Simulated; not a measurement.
# VF6Cs2Tl, a composed functional: a self-consistent calculation at fixed positions

Program: an electronic-structure code (development build), plane waves with its own PAW datasets. The cell is a slab in vacuum. It was generated, and needn't be a real material.

## Input

Lengths are in Å, energies in eV and positions fractional. Keys for the starting density, mixing and convergence are left out.

```yaml
crystal:
  lattice:
    - [6.224477, 0.0, 0.0]
    - [2.905826, 5.961694, 0.0]
    - [0.0, 0.0, 17.863526]
  atoms:
    - { symbol: V, position: [0.195514, 0.245604, 0.186644] }
    - { symbol: F, position: [0.339879, 0.363338, 0.125072] }
    - { symbol: F, position: [0.067077, 0.536234, 0.250524] }
    - { symbol: F, position: [0.055238, 0.096545, 0.247759] }
    - { symbol: F, position: [0.357828, 0.944038, 0.127201] }
    - { symbol: F, position: [0.472959, 0.096842, 0.249819] }
    - { symbol: F, position: [0.904755, 0.37525, 0.124309] }
    - { symbol: Cs, position: [0.505045, 0.592091, 0.25973] }
    - { symbol: Cs, position: [0.853576, 0.912667, 0.112012] }
    - { symbol: Tl, position: [0.543734, 0.561599, 0.036616] }
kpoints:
  mp_grid: { grid: [3, 3, 1], shift: [0.0, 0.5, 0.0] }
magnetization:
  spin_polarized: false
scf:
  occupations: { method: fermi_dirac }
  lower_state_search: "off"
hamiltonian:
  pseudopotentials: { kind: paw }
  xc:
    exchange: { pbe: { weight: 1.0, kappa: 1.116, mu: 0.2106 } }
    correlation: pbe
basis:
  ecutwfc: 420
```

## Result

- Free energy: -30543.1032 eV per cell, -3054.3103 eV per atom (its zero depends on the PAW datasets)
- Energy extrapolated to zero smearing: -30542.9079 eV per cell
- Valence electrons: 86
- k-points at the start of the run: 5
- Spin: not polarised

Electrons near each atom are the smooth valence density's integral over a sphere (radii in Å: V 1.40, F 0.96, Cs 1.40, Tl 1.40). The spheres may overlap, only waves up to 11 Å⁻¹ are summed, and the values aren't ionic charges.

| Atom | Electrons |
|---|---|
| V 1 | 12.92 |
| F 2 | 6.74 |
| F 3 | 6.66 |
| F 4 | 6.68 |
| F 5 | 6.68 |
| F 6 | 6.68 |
| F 7 | 6.70 |
| Cs 8 | 6.69 |
| Cs 9 | 6.69 |
| Tl 10 | 11.12 |

Long-wave Fourier components of the smooth valence density, as its integral over the cell times exp(-iG·r), in electrons:

| h k l | d, Å | Re | Im |
|---|---|---|---|
| 0 0 1 | 17.863 | 38.1 | -64.8 |
| 0 0 2 | 8.932 | -25.2 | -41.4 |
| 0 1 0 | 5.962 | -7.75 | -13.8 |
| 0 0 3 | 5.955 | -18.7 | 4.25 |
| 0 1 1 | 5.655 | -21.8 | -2.32 |
| 0 1 -1 | 5.655 | 8.04 | -4.51 |
| 1 0 0 | 5.595 | -5.23 | -15.5 |
| 1 1 0 | 5.439 | -9.11 | -12.7 |
| 1 0 1 | 5.339 | -23.0 | -4.08 |
| 1 0 -1 | 5.339 | 9.94 | -0.91 |
| 1 1 1 | 5.203 | -7.20 | 5.76 |
| 1 1 -1 | 5.203 | 8.16 | -20.8 |
| 0 1 2 | 4.959 | -18.0 | 14.9 |
| 0 1 -2 | 4.959 | 3.14 | 12.9 |

This state isn't known to be the ground state.
